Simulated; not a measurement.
# B2N2O6, PBE0: a self-consistent calculation at fixed positions

Program: an electronic-structure code (development build), plane waves with its own PAW datasets. The cell is a known structure type with other elements put in, at an estimated volume. It was generated, and needn't be a real material.

## Input

Lengths are in Å, energies in eV and positions fractional. Keys for the starting density, mixing and convergence are left out.

```yaml
crystal:
  lattice:
    - [1.78293, -3.999835, 0.0]
    - [0.0, 2.397287, -3.664773]
    - [5.378087, 0.0, 0.0]
  atoms:
    - { symbol: B, position: [0.0, 0.0, 0.0] }
    - { symbol: B, position: [0.0, 0.5, 0.5] }
    - { symbol: "N", position: [0.5, 0.75, 0.75] }
    - { symbol: "N", position: [0.5, 0.25, 0.25] }
    - { symbol: O, position: [0.986, 0.75, 0.75] }
    - { symbol: O, position: [0.5, 0.236, 0.75] }
    - { symbol: O, position: [0.014, 0.264, 0.75] }
    - { symbol: O, position: [0.014, 0.25, 0.25] }
    - { symbol: O, position: [0.5, 0.764, 0.25] }
    - { symbol: O, position: [0.986, 0.736, 0.25] }
kpoints:
  mp_grid: { grid: [3, 3, 2], shift: [0, 0, 0] }
magnetization:
  spin_polarized: false
scf:
  occupations: { method: fermi_dirac }
hamiltonian:
  pseudopotentials: { kind: paw }
  xc: pbe0
basis:
  ecutwfc: 420
```

## Result

The hybrid ran on the mesh above. Its free energy and density were then corrected to a 5×5×4 mesh, by adding the change that a PBE run showed between the two meshes.

- Free energy: -4449.2214 eV per cell, -444.9221 eV per atom (its zero depends on the PAW datasets)
- Valence electrons: 52
- k-points at the start of the run: 8
- Spin: not polarised

Electrons near each atom are the smooth valence density's integral over a sphere (radii in Å: B 1.15, N 1.02, O 0.95). The spheres may overlap, only waves up to 11 Å⁻¹ are summed, and the values aren't ionic charges.

| Atom | Electrons |
|---|---|
| B 1 | 3.07 |
| B 2 | 3.07 |
| N 3 | 4.04 |
| N 4 | 4.04 |
| O 5 | 5.51 |
| O 6 | 5.51 |
| O 7 | 5.51 |
| O 8 | 5.51 |
| O 9 | 5.51 |
| O 10 | 5.51 |

Long-wave Fourier components of the smooth valence density, as its integral over the cell times exp(-iG·r), in electrons:

| h k l | d, Å | Re | Im |
|---|---|---|---|
| 1 0 0 | 3.347 | 4.80 | 0.00 |
| 1 -1 1 | 3.347 | 4.79 | 0.00 |
| 0 1 1 | 3.347 | 4.79 | 0.00 |
| 1 0 2 | 2.596 | -1.05 | 0.00 |
| 1 -1 -1 | 2.596 | -1.07 | 0.00 |
| 0 1 -1 | 2.596 | -1.07 | 0.00 |
| 0 0 2 | 2.373 | -24.5 | 0.00 |
| 2 -1 1 | 2.190 | -1.24 | 0.00 |
| 1 1 1 | 2.190 | -1.24 | 0.00 |
| 1 -2 0 | 2.190 | -1.20 | 0.00 |
| 2 -1 0 | 1.988 | 2.07 | 0.00 |
| 2 -1 2 | 1.988 | -2.07 | 0.00 |
| 1 1 2 | 1.988 | 2.07 | 0.00 |
| 1 -2 -1 | 1.988 | -2.07 | 0.00 |

This state isn't known to be the ground state.
